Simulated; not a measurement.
# SSnGaCa, a composed functional: a self-consistent calculation at fixed positions

Program: an electronic-structure code (development build), plane waves with its own PAW datasets. The cell is a known structure type with other elements put in, at an estimated volume. It was generated, and needn't be a real material.

## Input

Lengths are in Å, energies in eV and positions fractional. Keys for the starting density, mixing and convergence are left out.

```yaml
crystal:
  lattice:
    - [2.328539, 4.033142, 0.0]
    - [-2.328539, 4.033142, 0.0]
    - [0.0, 0.0, 5.275904]
  atoms:
    - { symbol: S, position: [0.6667, 0.6666, 0.964] }
    - { symbol: Sn, position: [0.3333, 0.3334, 0.4465] }
    - { symbol: Ga, position: [0.6667, 0.6666, 0.6164] }
    - { symbol: Ca, position: [0.0, 0.0, 0.0] }
kpoints:
  mp_grid: { grid: [5, 5, 4], shift: [0.0, 0.0, 0.0] }
magnetization:
  spin_polarized: false
scf:
  occupations: { method: tetrahedron }
  lower_state_search: "off"
hamiltonian:
  pseudopotentials: { kind: paw }
  xc: { exchange: slater, correlation: none }
basis:
  ecutwfc: 420
```

## Result

- Free energy: -11945.9878 eV per cell, -2986.4970 eV per atom (its zero depends on the PAW datasets)
- Valence electrons: 43
- k-points at the start of the run: 33
- Spin: not polarised

Electrons near each atom are the smooth valence density's integral over a sphere (radii in Å: S 1.32, Sn 1.40, Ga 1.40, Ca 1.40). The spheres may overlap, only waves up to 11 Å⁻¹ are summed, and the values aren't ionic charges.

| Atom | Electrons |
|---|---|
| S 1 | 5.82 |
| Sn 2 | 12.20 |
| Ga 3 | 12.72 |
| Ca 4 | 8.48 |

Long-wave Fourier components of the smooth valence density, as its integral over the cell times exp(-iG·r), in electrons:

| h k l | d, Å | Re | Im |
|---|---|---|---|
| 0 0 1 | 5.276 | -6.84 | 4.75 |
| 0 1 0 | 4.033 | -5.34 | 3.61 |
| 1 0 0 | 4.033 | -5.33 | 3.61 |
| 1 1 0 | 4.033 | -5.33 | -3.61 |
| 0 1 1 | 3.204 | 3.51 | 1.42 |
| 0 1 -1 | 3.204 | 20.5 | 5.49 |
| 1 0 1 | 3.204 | 3.50 | 1.43 |
| 1 0 -1 | 3.204 | 20.4 | 5.49 |
| 1 1 1 | 3.204 | 20.4 | -5.49 |
| 1 1 -1 | 3.204 | 3.50 | -1.43 |
| 0 0 2 | 2.638 | 13.5 | -2.92 |
| 1 2 0 | 2.329 | 19.7 | 0.00 |
| 1 -1 0 | 2.329 | 19.7 | 0.00 |
| 2 1 0 | 2.329 | 19.7 | 0.00 |

This state isn't known to be the ground state.
